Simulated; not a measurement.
# Sc3As3Na3, r2SCAN: a self-consistent calculation at fixed positions

Program: an electronic-structure code (development build), plane waves with its own PAW datasets. The cell is a known structure type with other elements put in, at an estimated volume. It was generated, and needn't be a real material.

## Input

Lengths are in Å, energies in eV and positions fractional. Keys for the starting density, mixing and convergence are left out.

```yaml
crystal:
  lattice:
    - [3.745357, 6.487147, 0.0]
    - [-3.745357, 6.487147, 0.0]
    - [0.0, 0.0, 4.386886]
  atoms:
    - { symbol: Sc, position: [0.58365, 0.41635, 0.5] }
    - { symbol: Sc, position: [0.41635, 0.0, 0.5] }
    - { symbol: Sc, position: [0.0, 0.58365, 0.5] }
    - { symbol: As, position: [0.0, 0.0, 0.5] }
    - { symbol: As, position: [0.33333, 0.33334, 0.0] }
    - { symbol: As, position: [0.66667, 0.66666, 0.0] }
    - { symbol: Na, position: [0.24098, 0.75902, 0.0] }
    - { symbol: Na, position: [0.75902, 0.0, 0.0] }
    - { symbol: Na, position: [0.0, 0.24098, 0.0] }
kpoints:
  mp_grid: { grid: [3, 3, 4], shift: [0.0, 0.0, 0.0] }
magnetization:
  spin_polarized: false
scf:
  occupations: { method: fermi_dirac, width: 0.0486 }
  lower_state_search: "off"
hamiltonian:
  pseudopotentials: { kind: paw }
  xc: r2scan
basis:
  ecutwfc: 500
```

## Result

- Free energy: -25486.5483 eV per cell, -2831.8387 eV per atom (its zero depends on the PAW datasets)
- Energy extrapolated to zero smearing: -25486.5152 eV per cell
- Valence electrons: 105
- k-points at the start of the run: 9
- Spin: not polarised

Electrons near each atom are the smooth valence density's integral over a sphere (radii in Å: Sc 1.40, As 1.40, Na 1.40). The spheres may overlap, only waves up to 11 Å⁻¹ are summed, and the values aren't ionic charges.

| Atom | Electrons |
|---|---|
| Sc 1 | 9.24 |
| Sc 2 | 9.24 |
| Sc 3 | 9.24 |
| As 4 | 14.09 |
| As 5 | 14.02 |
| As 6 | 14.02 |
| Na 7 | 8.42 |
| Na 8 | 8.42 |
| Na 9 | 8.42 |

Long-wave Fourier components of the smooth valence density, as its integral over the cell times exp(-iG·r), in electrons:

| h k l | d, Å | Re | Im |
|---|---|---|---|
| 1 0 0 | 6.487 | 2.33 | 0.00 |
| 0 1 0 | 6.487 | 2.33 | 0.00 |
| 1 1 0 | 6.487 | 2.33 | 0.00 |
| 0 0 1 | 4.387 | 10.8 | 0.00 |
| 1 -1 0 | 3.745 | 19.2 | -0.05 |
| 2 1 0 | 3.745 | 19.2 | 0.05 |
| 1 2 0 | 3.745 | 19.2 | -0.05 |
| 1 0 1 | 3.634 | -9.50 | 0.00 |
| 1 0 -1 | 3.634 | -9.50 | 0.00 |
| 0 1 1 | 3.634 | -9.50 | 0.00 |
| 0 1 -1 | 3.634 | -9.50 | 0.00 |
| 1 1 1 | 3.634 | -9.50 | 0.00 |
| 1 1 -1 | 3.634 | -9.50 | 0.00 |
| 2 0 0 | 3.244 | 6.47 | 0.00 |

This state isn't known to be the ground state.
